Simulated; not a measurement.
# O4S, PBE: a self-consistent calculation at fixed positions

Program: an electronic-structure code (development build), plane waves with its own PAW datasets. The cell matches entry 1537066 of the Crystallography Open Database, at 0.973 times its volume per atom.

## Input

Lengths are in Å, energies in eV and positions fractional. Keys for the starting density, mixing and convergence are left out.

```yaml
crystal:
  lattice:
    - [0.0, 3.503066, 3.503066]
    - [3.503066, 0.0, 3.503066]
    - [3.503066, 3.503066, 0.0]
  atoms:
    - { symbol: O, position: [0.12, 0.12, 0.12] }
    - { symbol: O, position: [0.64, 0.12, 0.12] }
    - { symbol: O, position: [0.12, 0.12, 0.64] }
    - { symbol: O, position: [0.12, 0.64, 0.12] }
    - { symbol: S, position: [0.0, 0.0, 0.0] }
kpoints:
  mp_grid: { grid: [5, 5, 5], shift: [0.0, 0.0, 0.0] }
magnetization:
  spin_polarized: false
scf:
  occupations: { method: fermi_dirac, width: 0.1155 }
  lower_state_search: "off"
hamiltonian:
  pseudopotentials: { kind: paw }
  xc: pbe
basis:
  ecutwfc: 420
```

## Result

- Free energy: -3164.0694 eV per cell, -632.8139 eV per atom (its zero depends on the PAW datasets)
- Energy extrapolated to zero smearing: -3163.9268 eV per cell
- Valence electrons: 30
- k-points at the start of the run: 10
- Spin: not polarised

Electrons near each atom are the smooth valence density's integral over a sphere (radii in Å: O 0.95, S 1.32). The spheres may overlap, only waves up to 11 Å⁻¹ are summed, and the values aren't ionic charges.

| Atom | Electrons |
|---|---|
| O 1 | 5.78 |
| O 2 | 5.78 |
| O 3 | 5.78 |
| O 4 | 5.78 |
| S 5 | 10.59 |

Long-wave Fourier components of the smooth valence density, as its integral over the cell times exp(-iG·r), in electrons:

| h k l | d, Å | Re | Im |
|---|---|---|---|
| 1 1 1 | 4.045 | 11.2 | 6.53 |
| 0 1 0 | 4.045 | 11.2 | -6.53 |
| 1 0 0 | 4.045 | 11.2 | -6.53 |
| 0 0 1 | 4.045 | 11.2 | -6.53 |
| 0 1 1 | 3.503 | 4.08 | 0.00 |
| 1 0 1 | 3.503 | 4.08 | 0.00 |
| 1 1 0 | 3.503 | 4.08 | 0.00 |
| 0 1 -1 | 2.477 | 1.62 | 0.00 |
| 1 0 -1 | 2.477 | 1.62 | 0.00 |
| 1 1 2 | 2.477 | 1.62 | 0.00 |
| 1 2 1 | 2.477 | 1.62 | 0.00 |
| 1 -1 0 | 2.477 | 1.62 | 0.00 |
| 2 1 1 | 2.477 | 1.62 | 0.00 |
| 1 2 2 | 2.112 | -3.29 | 4.65 |

This state isn't known to be the ground state.
